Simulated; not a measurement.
# Hg4V2, r2SCAN: a self-consistent calculation at fixed positions

Program: an electronic-structure code (development build), plane waves with its own PAW datasets. The cell is a known structure type with other elements put in, at an estimated volume. It was generated, and needn't be a real material.

## Input

Lengths are in Å, energies in eV and positions fractional. Keys for the starting density, mixing and convergence are left out.

```yaml
crystal:
  lattice:
    - [-5.16848, 0.0, 0.0]
    - [0.0, 0.0, 5.307513]
    - [0.0, 4.679659, 2.653756]
  atoms:
    - { symbol: Hg, position: [0.5, 0.83, 0.34] }
    - { symbol: Hg, position: [0.5, 0.17, 0.66] }
    - { symbol: Hg, position: [0.0, 0.39, 0.34] }
    - { symbol: Hg, position: [0.0, 0.73, 0.66] }
    - { symbol: V, position: [0.0, 0.06, 0.0] }
    - { symbol: V, position: [0.5, 0.5, 0.0] }
kpoints:
  mp_grid: { grid: [4, 4, 4], shift: [0.0, 0.0, 0.5] }
magnetization:
  spin_polarized: false
scf:
  occupations: { method: fermi_dirac }
  lower_state_search: "off"
hamiltonian:
  pseudopotentials: { kind: paw }
  xc: r2scan
basis:
  ecutwfc: 500
```

## Result

- Free energy: -61140.8629 eV per cell, -10190.1438 eV per atom (its zero depends on the PAW datasets)
- Energy extrapolated to zero smearing: -61140.6816 eV per cell
- Valence electrons: 106
- k-points at the start of the run: 18
- Spin: not polarised

Electrons near each atom are the smooth valence density's integral over a sphere (radii in Å: Hg 1.40, V 1.40). The spheres may overlap, only waves up to 11 Å⁻¹ are summed, and the values aren't ionic charges.

| Atom | Electrons |
|---|---|
| Hg 1 | 18.62 |
| Hg 2 | 18.62 |
| Hg 3 | 18.62 |
| Hg 4 | 18.62 |
| V 5 | 11.62 |
| V 6 | 11.62 |

Long-wave Fourier components of the smooth valence density, as its integral over the cell times exp(-iG·r), in electrons:

| h k l | d, Å | Re | Im |
|---|---|---|---|
| 0 0 1 | 4.680 | -13.8 | 0.00 |
| 0 1 0 | 4.617 | 0.35 | 1.85 |
| 0 1 1 | 4.617 | 0.35 | 1.85 |
| 1 1 0 | 3.443 | -8.35 | 1.59 |
| 1 1 1 | 3.443 | -8.35 | 1.59 |
| 1 -1 0 | 3.443 | -8.35 | -1.59 |
| 1 -1 -1 | 3.443 | -8.35 | -1.59 |
| 0 1 2 | 2.689 | -2.12 | -11.1 |
| 0 1 -1 | 2.689 | -2.12 | -11.1 |
| 0 2 1 | 2.654 | 51.5 | -20.4 |
| 2 0 0 | 2.584 | 58.0 | 0.00 |
| 1 1 2 | 2.386 | 51.3 | -9.79 |
| 1 1 -1 | 2.386 | 51.3 | -9.79 |
| 1 -1 1 | 2.386 | 51.3 | 9.79 |

This state isn't known to be the ground state.
